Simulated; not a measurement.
# Pb4Te2O10, PBE: a self-consistent calculation at fixed positions

Program: an electronic-structure code (development build), plane waves with its own PAW datasets. The cell is strained, with displaced atoms. It was generated, and needn't be a real material.

## Input

Lengths are in Å, energies in eV and positions fractional. Keys for the starting density, mixing and convergence are left out.

```yaml
crystal:
  lattice:
    - [0.02415, 5.547146, -0.062476]
    - [3.433088, -2.817745, 5.309583]
    - [3.81413, 2.849592, -5.388152]
  atoms:
    - { symbol: Pb, position: [0.35081, 0.673769, 0.995273] }
    - { symbol: Pb, position: [0.664169, 0.844528, 0.504547] }
    - { symbol: Pb, position: [0.65261, 0.341084, 0.992492] }
    - { symbol: Pb, position: [0.291042, 0.154094, 0.484609] }
    - { symbol: Te, position: [0.009304, 0.994628, 0.983366] }
    - { symbol: Te, position: [0.99778, 0.524268, 0.521319] }
    - { symbol: O, position: [0.231539, 0.993366, 0.14794] }
    - { symbol: O, position: [0.385619, 0.499793, 0.373413] }
    - { symbol: O, position: [0.733871, 0.998333, 0.885561] }
    - { symbol: O, position: [0.664481, 0.507971, 0.616663] }
    - { symbol: O, position: [0.708876, 0.785842, 0.149589] }
    - { symbol: O, position: [0.070007, 0.679746, 0.367386] }
    - { symbol: O, position: [0.246779, 0.199078, 0.899761] }
    - { symbol: O, position: [0.929975, 0.28415, 0.646453] }
    - { symbol: O, position: [0.099872, 0.734984, 0.754173] }
    - { symbol: O, position: [0.850006, 0.251025, 0.189784] }
kpoints:
  mp_grid: { grid: [4, 3, 3], shift: [0.5, 0.0, 0.0] }
magnetization:
  spin_polarized: false
scf:
  occupations: { method: fermi_dirac }
  lower_state_search: "off"
hamiltonian:
  pseudopotentials: { kind: paw }
  xc: pbe
basis:
  ecutwfc: 420
```

## Result

- Free energy: -67244.6086 eV per cell, -4202.7880 eV per atom (its zero depends on the PAW datasets)
- Energy extrapolated to zero smearing: -67244.6085 eV per cell
- Valence electrons: 148
- k-points at the start of the run: 18
- Spin: not polarised

Electrons near each atom are the smooth valence density's integral over a sphere (radii in Å: Pb 1.40, Te 1.40, O 0.95). The spheres may overlap, only waves up to 11 Å⁻¹ are summed, and the values aren't ionic charges.

| Atom | Electrons |
|---|---|
| Pb 1 | 11.98 |
| Pb 2 | 11.97 |
| Pb 3 | 12.02 |
| Pb 4 | 11.99 |
| Te 5 | 15.86 |
| Te 6 | 16.38 |
| O 7 | 5.73 |
| O 8 | 5.69 |
| O 9 | 5.74 |
| O 10 | 5.96 |
| O 11 | 5.66 |
| O 12 | 5.89 |
| O 13 | 5.99 |
| O 14 | 5.71 |
| O 15 | 6.04 |
| O 16 | 5.67 |

Long-wave Fourier components of the smooth valence density, as the integral over the cell of the density times exp(-iG·r), in electrons:

| h k l | d, Å | Re | Im |
|---|---|---|---|
| 0 0 1 | 6.111 | 2.50 | 1.60 |
| 0 1 0 | 5.864 | 0.37 | 3.19 |
| 0 1 -1 | 5.314 | 18.2 | -2.77 |
| 1 -1 1 | 4.963 | 10.4 | -0.79 |
| 1 0 0 | 4.872 | 13.5 | 0.70 |
| 1 0 1 | 4.420 | -8.40 | 5.98 |
| 1 -1 0 | 4.386 | 4.13 | -1.85 |
| 0 1 1 | 3.620 | 23.0 | -4.79 |
| 1 -1 2 | 3.475 | 7.11 | 6.95 |
| 1 0 -1 | 3.398 | -0.73 | -4.27 |
| 1 -2 1 | 3.368 | -7.56 | -6.76 |
| 1 1 0 | 3.326 | 4.52 | -3.46 |
| 0 1 -2 | 3.239 | 2.06 | -4.90 |
| 0 2 -1 | 3.128 | -4.59 | 3.99 |

This state isn't known to be the ground state.
